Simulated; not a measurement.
# B2Pr2Pd6, PBE +U: a self-consistent calculation at fixed positions

Program: an electronic-structure code (development build), plane waves with its own PAW datasets. The cell is strained, with displaced atoms. It was generated, and needn't be a real material.

## Input

Lengths are in Å, energies in eV and positions fractional. Keys for the starting density, mixing and convergence are left out.

```yaml
crystal:
  lattice:
    - [8.464954, -0.120089, 0.021094]
    - [-0.060045, 4.280748, 0.029871]
    - [0.010547, 0.029871, 4.272495]
  atoms:
    - { symbol: B, position: [0.26998, 0.494457, 0.491678], spin: 0.0 }
    - { symbol: B, position: [0.7534, 0.523303, 0.50188], spin: 0.0 }
    - { symbol: Pr, position: [0.006805, 0.0232, 0.025561], spin: 2.0 }
    - { symbol: Pr, position: [0.495724, 0.002737, 0.047476], spin: 2.0 }
    - { symbol: Pd, position: [0.00406, 0.51305, 0.49231], spin: 1.0 }
    - { symbol: Pd, position: [0.491373, 0.544287, 0.463739], spin: 1.0 }
    - { symbol: Pd, position: [0.259058, 0.994802, 0.494479], spin: 1.0 }
    - { symbol: Pd, position: [0.715506, 0.996488, 0.506986], spin: 1.0 }
    - { symbol: Pd, position: [0.260021, 0.495183, 0.026927], spin: 1.0 }
    - { symbol: Pd, position: [0.767633, 0.534987, 0.012216], spin: 1.0 }
kpoints:
  mp_grid: { grid: [2, 4, 4], shift: [0.5, 0.5, 0.5] }
magnetization:
  spin_polarized: true
scf:
  occupations: { method: gaussian, width: 0.0121 }
hamiltonian:
  pseudopotentials: { kind: paw }
  xc: pbe
  hubbard:
    projectors: all-electron-ortho-atomic
    sites: [{ species: Pr, l: f, u_eff: 3.73 }]
basis:
  ecutwfc: 420
```

## Result

- Free energy: -56020.3160 eV per cell, -5602.0316 eV per atom (its zero depends on the PAW datasets)
- Energy extrapolated to zero smearing: -56020.3153 eV per cell
- Valence electrons: 140
- k-points at the start of the run: 16
- Spin: collinear
- Total spin moment of the cell: about 4.7 μB

Electrons near each atom are the smooth valence density's integral over a sphere (radii in Å: B 1.15, Pr 1.40, Pd 1.40). The spheres may overlap, only waves up to 11 Å⁻¹ are summed, and the values aren't ionic charges. The spin moments are the program's own, from other spheres that don't overlap.

| Atom | Electrons | Spin moment, μB |
|---|---|---|
| B 1 | 3.45 | 0.02 |
| B 2 | 3.12 | 0.03 |
| Pr 3 | 10.46 | 2.00 |
| Pr 4 | 10.62 | 1.96 |
| Pd 5 | 17.50 | 0.05 |
| Pd 6 | 17.82 | 0.03 |
| Pd 7 | 17.61 | 0.04 |
| Pd 8 | 17.58 | 0.03 |
| Pd 9 | 17.64 | 0.02 |
| Pd 10 | 17.54 | 0.03 |

Long-wave Fourier components of the smooth valence density, as its integral over the cell times exp(-iG·r), in electrons:

| h k l | d, Å | Re | Im |
|---|---|---|---|
| 1 0 0 | 8.462 | -4.08 | -2.55 |
| 0 1 0 | 4.279 | -15.5 | 7.53 |
| 0 0 1 | 4.272 | -16.6 | -11.2 |
| 2 0 0 | 4.231 | -14.5 | 1.73 |
| 1 -1 0 | 3.863 | -1.40 | 3.96 |
| 1 0 1 | 3.822 | 1.67 | 4.34 |
| 1 0 -1 | 3.806 | 7.13 | -2.41 |
| 1 1 0 | 3.776 | -8.14 | -2.65 |
| 2 -1 0 | 3.052 | -7.66 | -9.26 |
| 0 1 1 | 3.045 | -9.36 | -0.04 |
| 2 0 1 | 3.014 | -9.03 | 3.44 |
| 0 1 -1 | 3.002 | -10.9 | -7.13 |
| 2 0 -1 | 2.998 | -11.0 | 9.24 |
| 2 1 0 | 2.967 | -9.37 | -8.36 |

This state isn't known to be the ground state. An open f shell has many self-consistent states, and a run often ends in a higher one.
